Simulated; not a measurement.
# Si4Ir3CoLa3, r2SCAN: a self-consistent calculation at fixed positions

Program: an electronic-structure code (development build), plane waves with its own PAW datasets. The cell is a crystal's, with a point defect. It was generated, and needn't be a real material.

## Input

Lengths are in Å, energies in eV and positions fractional. Keys for the starting density, mixing and convergence are left out.

```yaml
crystal:
  lattice:
    - [-3.894335, 3.906005, 3.899638]
    - [3.901952, -3.89326, 3.89451]
    - [3.87171, 3.870635, -3.886893]
  atoms:
    - { symbol: Si, position: [0.65009, 0.60415, 0.617804] }
    - { symbol: Si, position: [0.351368, 0.992235, 0.00948] }
    - { symbol: Si, position: [0.033374, 0.002198, 0.388484] }
    - { symbol: Si, position: [0.018715, 0.388335, 0.025237] }
    - { symbol: Ir, position: [0.289463, 0.289648, 0.270623] }
    - { symbol: Co, position: [0.69763, 0.986669, 0.978201] }
    - { symbol: Ir, position: [0.996559, 0.986789, 0.739274] }
    - { symbol: Ir, position: [0.020103, 0.738161, 0.016812] }
    - { symbol: La, position: [0.990844, 0.48327, 0.469012] }
    - { symbol: La, position: [0.495686, 0.971212, 0.495456] }
    - { symbol: La, position: [0.457392, 0.507778, 0.032091] }
kpoints:
  mp_grid: { grid: [3, 3, 4], shift: [0.0, 0.0, 0.0] }
magnetization:
  spin_polarized: false
scf:
  occupations: { method: gaussian, width: 0.0164 }
  lower_state_search: "off"
hamiltonian:
  pseudopotentials: { kind: paw }
  xc: r2scan
basis:
  ecutwfc: 500
```

## Result

- Free energy: -62335.1328 eV per cell, -5666.8303 eV per atom (its zero depends on the PAW datasets)
- Energy extrapolated to zero smearing: -62335.1321 eV per cell
- Valence electrons: 117
- k-points at the start of the run: 19
- Spin: not polarised

Electrons near each atom are the smooth valence density's integral over a sphere (radii in Å: Si 1.40, Ir 1.40, Co 1.39, La 1.40). The spheres may overlap, only waves up to 11 Å⁻¹ are summed, and the values aren't ionic charges.

| Atom | Electrons |
|---|---|
| Si 1 | 3.58 |
| Si 2 | 3.70 |
| Si 3 | 3.34 |
| Si 4 | 3.63 |
| Ir 5 | 16.22 |
| Co 6 | 16.44 |
| Ir 7 | 16.06 |
| Ir 8 | 16.13 |
| La 9 | 8.20 |
| La 10 | 8.21 |
| La 11 | 8.29 |

Long-wave Fourier components of the smooth valence density, as its integral over the cell times exp(-iG·r), in electrons:

| h k l | d, Å | Re | Im |
|---|---|---|---|
| 1 0 0 | 5.514 | 14.8 | -3.58 |
| 1 -1 0 | 5.514 | 15.8 | 2.59 |
| 0 1 0 | 5.509 | 18.5 | 3.87 |
| 1 0 -1 | 5.499 | 20.5 | -4.27 |
| 0 1 -1 | 5.496 | 21.4 | -5.66 |
| 0 0 1 | 5.482 | 20.4 | -3.14 |
| 1 1 -1 | 3.897 | 3.16 | 5.38 |
| 1 -1 1 | 3.888 | 1.18 | 3.23 |
| 1 -1 -1 | 3.887 | 4.52 | 2.58 |
| 2 -1 0 | 3.184 | -10.5 | -27.9 |
| 2 0 -1 | 3.184 | -10.8 | -22.0 |
| 1 1 0 | 3.182 | -8.49 | 24.8 |
| 1 -2 0 | 3.182 | -9.29 | 20.8 |
| 0 2 -1 | 3.181 | -5.12 | -20.7 |

This state isn't known to be the ground state.
